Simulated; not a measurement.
# Se4CrNb2, r2SCAN: a self-consistent calculation at fixed positions

Program: an electronic-structure code (development build), plane waves with its own PAW datasets. The cell is strained, with displaced atoms. It was generated, and needn't be a real material.

## Input

Lengths are in Å, energies in eV and positions fractional. Keys for the starting density, mixing and convergence are left out.

```yaml
crystal:
  lattice:
    - [0.016778, 3.425121, -0.013689]
    - [4.000733, -1.715013, 5.480937]
    - [3.124842, 0.036265, -5.515591]
  atoms:
    - { symbol: Se, position: [0.620601, 0.273985, 0.979015] }
    - { symbol: Se, position: [0.358325, 0.728874, 0.018318] }
    - { symbol: Cr, position: [0.976647, 0.997328, 0.998441] }
    - { symbol: Se, position: [0.905059, 0.805767, 0.548057] }
    - { symbol: Se, position: [0.094959, 0.206604, 0.436437] }
    - { symbol: Nb, position: [0.248524, 0.523147, 0.320622] }
    - { symbol: Nb, position: [0.748455, 0.49083, 0.692349] }
kpoints:
  mp_grid: { grid: [5, 3, 3], shift: [0.5, 0.5, 0.0] }
magnetization:
  spin_polarized: false
scf:
  occupations: { method: fermi_dirac, width: 0.0663 }
  lower_state_search: "off"
hamiltonian:
  pseudopotentials: { kind: paw }
  xc: r2scan
basis:
  ecutwfc: 500
```

## Result

- Free energy: -34427.3138 eV per cell, -4918.1877 eV per atom (its zero depends on the PAW datasets)
- Energy extrapolated to zero smearing: -34427.2752 eV per cell
- Valence electrons: 104
- k-points at the start of the run: 23
- Spin: not polarised

Electrons near each atom are the smooth valence density's integral over a sphere (radii in Å: Se 1.40, Cr 1.40, Nb 1.40). The spheres may overlap, only waves up to 11 Å⁻¹ are summed, and the values aren't ionic charges.

| Atom | Electrons |
|---|---|
| Se 1 | 15.21 |
| Se 2 | 15.27 |
| Cr 3 | 13.33 |
| Se 4 | 15.29 |
| Se 5 | 15.29 |
| Nb 6 | 11.43 |
| Nb 7 | 11.39 |

Long-wave Fourier components of the smooth valence density, as the integral over the cell of the density times exp(-iG·r), in electrons:

| h k l | d, Å | Re | Im |
|---|---|---|---|
| 0 1 0 | 6.186 | -4.35 | 0.85 |
| 0 0 1 | 5.780 | 5.43 | -0.59 |
| 0 1 -1 | 5.497 | 12.2 | 0.10 |
| 0 1 1 | 3.557 | 2.90 | -0.53 |
| 0 2 -1 | 3.361 | 7.76 | -1.86 |
| 1 0 0 | 3.305 | 13.2 | 0.41 |
| 1 -1 0 | 3.297 | 11.9 | 0.83 |
| 0 1 -2 | 3.163 | 3.37 | 1.78 |
| 0 2 0 | 3.093 | -16.2 | 0.90 |
| 1 -1 1 | 3.026 | -0.75 | -0.51 |
| 1 0 -1 | 2.998 | -3.74 | 1.79 |
| 0 0 2 | 2.890 | 37.0 | 2.84 |
| 1 0 1 | 2.755 | -38.1 | -0.39 |
| 0 2 -2 | 2.749 | -38.9 | 4.38 |

This state isn't known to be the ground state. Spin polarisation was switched off, and a magnetic state may lie much lower.
